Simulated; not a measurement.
# O8YCu4Ba2F, a composed functional: a self-consistent calculation at fixed positions

Program: an electronic-structure code (development build), plane waves with its own PAW datasets. The cell is a crystal's, with a point defect. It was generated, and needn't be a real material.

## Input

Lengths are in Å, energies in eV and positions fractional. Keys for the starting density, mixing and convergence are left out.

```yaml
crystal:
  lattice:
    - [-3.986417, -0.013753, -0.013631]
    - [-0.013862, -4.086751, -0.059461]
    - [0.055225, 2.252402, 14.113885]
  atoms:
    - { symbol: O, position: [0.995668, 0.138198, 0.29351] }
    - { symbol: O, position: [0.012191, 0.845382, 0.708827] }
    - { symbol: O, position: [0.996316, 0.701741, 0.434528] }
    - { symbol: O, position: [0.997204, 0.274906, 0.564642] }
    - { symbol: "Y", position: [0.526558, 0.49762, 0.00332] }
    - { symbol: Cu, position: [0.000879, 0.070493, 0.119889] }
    - { symbol: Cu, position: [0.00158, 0.93861, 0.875009] }
    - { symbol: O, position: [0.530749, 0.06977, 0.103297] }
    - { symbol: O, position: [0.503434, 0.94816, 0.895841] }
    - { symbol: Ba, position: [0.511331, 0.634579, 0.268374] }
    - { symbol: Ba, position: [0.503449, 0.369067, 0.729943] }
    - { symbol: O, position: [0.998968, 0.530471, 0.100173] }
    - { symbol: O, position: [0.012859, 0.44971, 0.893231] }
    - { symbol: Cu, position: [0.997012, 0.200743, 0.426768] }
    - { symbol: Cu, position: [0.992655, 0.77997, 0.570234] }
    - { symbol: F, position: [0.449621, 0.160542, 0.517964] }
kpoints:
  mp_grid: { grid: [5, 5, 2], shift: [0.0, 0.5, 0.5] }
magnetization:
  spin_polarized: false
scf:
  occupations: { method: cold, width: 0.0142 }
  lower_state_search: "off"
hamiltonian:
  pseudopotentials: { kind: paw }
  xc: { exchange: rpw86, correlation: pbe }
basis:
  ecutwfc: 420
```

## Result

- Free energy: -47915.6153 eV per cell, -2994.7260 eV per atom (its zero depends on the PAW datasets)
- Energy extrapolated to zero smearing: -47915.6154 eV per cell
- Valence electrons: 162
- k-points at the start of the run: 25
- Spin: not polarised

Electrons near each atom are the smooth valence density's integral over a sphere (radii in Å: O 0.95, Y 1.40, Cu 1.40, Ba 1.40, F 0.96). The spheres may overlap, only waves up to 11 Å⁻¹ are summed, and the values aren't ionic charges.

| Atom | Electrons |
|---|---|
| O 1 | 5.58 |
| O 2 | 5.57 |
| O 3 | 5.58 |
| O 4 | 5.51 |
| Y 5 | 8.76 |
| Cu 6 | 18.77 |
| Cu 7 | 18.65 |
| O 8 | 5.65 |
| O 9 | 5.61 |
| Ba 10 | 7.33 |
| Ba 11 | 7.34 |
| O 12 | 5.64 |
| O 13 | 5.61 |
| Cu 14 | 18.91 |
| Cu 15 | 18.80 |
| F 16 | 6.58 |

Long-wave Fourier components of the smooth valence density, as its integral over the cell times exp(-iG·r), in electrons:

| h k l | d, Å | Re | Im |
|---|---|---|---|
| 0 0 1 | 14.079 | -0.58 | 0.89 |
| 0 0 2 | 7.040 | 27.7 | -1.18 |
| 0 0 3 | 4.693 | -27.6 | -0.16 |
| 0 1 -1 | 4.060 | 23.9 | 2.76 |
| 0 1 0 | 4.026 | 30.1 | -6.45 |
| 1 0 0 | 3.986 | 61.7 | 1.22 |
| 1 0 -1 | 3.842 | -18.8 | 2.63 |
| 1 0 1 | 3.829 | -15.4 | 1.84 |
| 0 1 -2 | 3.787 | -2.57 | -7.00 |
| 0 1 1 | 3.706 | -14.1 | 2.90 |
| 0 0 4 | 3.520 | -31.1 | -5.92 |
| 1 0 -2 | 3.479 | 14.1 | -2.13 |
| 1 0 2 | 3.459 | 15.9 | 2.21 |
| 0 1 -3 | 3.354 | 2.83 | 3.92 |

This state isn't known to be the ground state.
